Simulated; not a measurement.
# Ge2PtSi2, a composed functional: a self-consistent calculation at fixed positions

Program: an electronic-structure code (development build), plane waves with its own PAW datasets. The cell is a known structure type with other elements put in, then strained and with its atoms displaced. It was generated, and needn't be a real material.

## Input

Lengths are in Å, energies in eV and positions fractional. Keys for the starting density, mixing and convergence are left out.

```yaml
crystal:
  lattice:
    - [-0.030743, 4.12436, 0.097461]
    - [4.234231, -0.030743, -0.120144]
    - [2.239277, 1.935241, -4.790572]
  atoms:
    - { symbol: Ge, position: [0.821378, 0.213934, 0.499006] }
    - { symbol: Ge, position: [0.261346, 0.787968, 0.515241] }
    - { symbol: Pt, position: [0.998137, 0.994034, 0.988913] }
    - { symbol: Si, position: [0.417998, 0.40274, 0.257172] }
    - { symbol: Si, position: [0.624997, 0.574847, 0.772195] }
kpoints:
  mp_grid: { grid: [3, 3, 3], shift: [0, 0, 0] }
magnetization:
  spin_polarized: false
scf:
  occupations: { method: fermi_dirac }
hamiltonian:
  pseudopotentials: { kind: paw }
  xc: { exchange: pbe, correlation: pbe, exx: { coeff: 0.121 } }
basis:
  ecutwfc: 420
```

## Result

The hybrid ran on the mesh above. Its free energy and density were then corrected to a 5×5×4 mesh, by adding the change that a PBE run showed between the two meshes.

- Free energy: -22382.6280 eV per cell, -4476.5256 eV per atom (its zero depends on the PAW datasets)
- Valence electrons: 54
- k-points at the start of the run: 14
- Spin: not polarised

Electrons near each atom are the smooth valence density's integral over a sphere (radii in Å: Ge 1.40, Pt 1.40, Si 1.40). The spheres may overlap, only waves up to 11 Å⁻¹ are summed, and the values aren't ionic charges.

| Atom | Electrons |
|---|---|
| Ge 1 | 13.25 |
| Ge 2 | 13.24 |
| Pt 3 | 16.79 |
| Si 4 | 3.63 |
| Si 5 | 3.55 |

Long-wave Fourier components of the smooth valence density, as its integral over the cell times exp(-iG·r), in electrons:

| h k l | d, Å | Re | Im |
|---|---|---|---|
| 0 0 1 | 4.769 | -8.67 | 2.04 |
| 0 1 1 | 3.950 | 5.02 | 1.80 |
| 1 0 0 | 3.848 | 14.2 | -0.52 |
| 0 1 0 | 3.787 | 15.0 | 0.23 |
| 1 0 1 | 3.721 | 7.90 | 2.44 |
| 1 -1 0 | 2.970 | -4.11 | 3.72 |
| 1 1 1 | 2.933 | -5.58 | 6.81 |
| 0 1 2 | 2.614 | 16.1 | 1.02 |
| 1 -1 -1 | 2.608 | 24.7 | -4.15 |
| 1 0 -1 | 2.576 | 5.92 | 0.33 |
| 1 1 2 | 2.505 | 24.5 | -4.17 |
| 1 1 0 | 2.491 | 25.8 | -4.09 |
| 0 1 -1 | 2.475 | 6.30 | -0.33 |
| 1 0 2 | 2.463 | 10.8 | 0.66 |

This state isn't known to be the ground state.
